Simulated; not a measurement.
# O6Rb2Na4B2, r2SCAN: a self-consistent calculation at fixed positions

Program: an electronic-structure code (development build), plane waves with its own PAW datasets. The cell is strained, with displaced atoms. It was generated, and needn't be a real material.

## Input

Lengths are in Å, energies in eV and positions fractional. Keys for the starting density, mixing and convergence are left out.

```yaml
crystal:
  lattice:
    - [6.058616, 0.001535, -0.01131]
    - [0.001421, 5.582491, 0.016691]
    - [-0.010233, 0.016307, 5.474254]
  atoms:
    - { symbol: O, position: [0.248899, 0.953554, 0.635404] }
    - { symbol: O, position: [0.234595, 0.528002, 0.681095] }
    - { symbol: O, position: [0.749748, 0.051363, 0.364449] }
    - { symbol: O, position: [0.746786, 0.452948, 0.362114] }
    - { symbol: Rb, position: [0.754893, 0.744267, 0.901653] }
    - { symbol: Rb, position: [0.242446, 0.243142, 0.100032] }
    - { symbol: O, position: [0.265049, 0.73763, 0.022611] }
    - { symbol: O, position: [0.747223, 0.25108, 0.943712] }
    - { symbol: Na, position: [0.495291, 0.750727, 0.379339] }
    - { symbol: Na, position: [0.026477, 0.744462, 0.348861] }
    - { symbol: Na, position: [0.974504, 0.259552, 0.646673] }
    - { symbol: Na, position: [0.523504, 0.251183, 0.644387] }
    - { symbol: B, position: [0.246868, 0.737733, 0.79349] }
    - { symbol: B, position: [0.752305, 0.237934, 0.244731] }
kpoints:
  mp_grid: { grid: [3, 3, 4], shift: [0.5, 0.5, 0.5] }
magnetization:
  spin_polarized: false
scf:
  occupations: { method: fermi_dirac, width: 0.0353 }
  lower_state_search: "off"
hamiltonian:
  pseudopotentials: { kind: paw }
  xc: r2scan
basis:
  ecutwfc: 500
```

## Result

- Free energy: -16247.4346 eV per cell, -1160.5310 eV per atom (its zero depends on the PAW datasets)
- Energy extrapolated to zero smearing: -16247.4346 eV per cell
- Valence electrons: 96
- k-points at the start of the run: 18
- Spin: not polarised

Electrons near each atom are the smooth valence density's integral over a sphere (radii in Å: O 0.95, Rb 1.40, Na 1.40, B 1.15). The spheres may overlap, only waves up to 11 Å⁻¹ are summed, and the values aren't ionic charges.

| Atom | Electrons |
|---|---|
| O 1 | 5.80 |
| O 2 | 5.94 |
| O 3 | 6.04 |
| O 4 | 5.91 |
| Rb 5 | 7.51 |
| Rb 6 | 7.51 |
| O 7 | 6.01 |
| O 8 | 5.72 |
| Na 9 | 8.47 |
| Na 10 | 8.45 |
| Na 11 | 8.66 |
| Na 12 | 8.60 |
| B 13 | 5.84 |
| B 14 | 5.43 |

Long-wave Fourier components of the smooth valence density, as its integral over the cell times exp(-iG·r), in electrons:

| h k l | d, Å | Re | Im |
|---|---|---|---|
| 1 0 0 | 6.059 | 0.34 | 0.92 |
| 0 1 0 | 5.582 | -1.42 | -0.93 |
| 0 0 1 | 5.474 | -10.9 | 2.66 |
| 1 1 0 | 4.106 | 11.2 | -0.26 |
| 1 -1 0 | 4.104 | -13.2 | 0.63 |
| 1 0 -1 | 4.069 | -7.30 | -2.08 |
| 1 0 1 | 4.054 | 8.89 | -2.46 |
| 0 1 1 | 3.920 | 10.2 | -0.77 |
| 0 1 -1 | 3.897 | -12.6 | 2.17 |
| 1 -1 -1 | 3.295 | 4.87 | 2.46 |
| 1 1 1 | 3.288 | -2.96 | 2.25 |
| 1 1 -1 | 3.282 | -2.19 | 0.98 |
| 1 -1 1 | 3.273 | 2.42 | -1.06 |
| 2 0 0 | 3.029 | -12.9 | -2.23 |

This state isn't known to be the ground state.
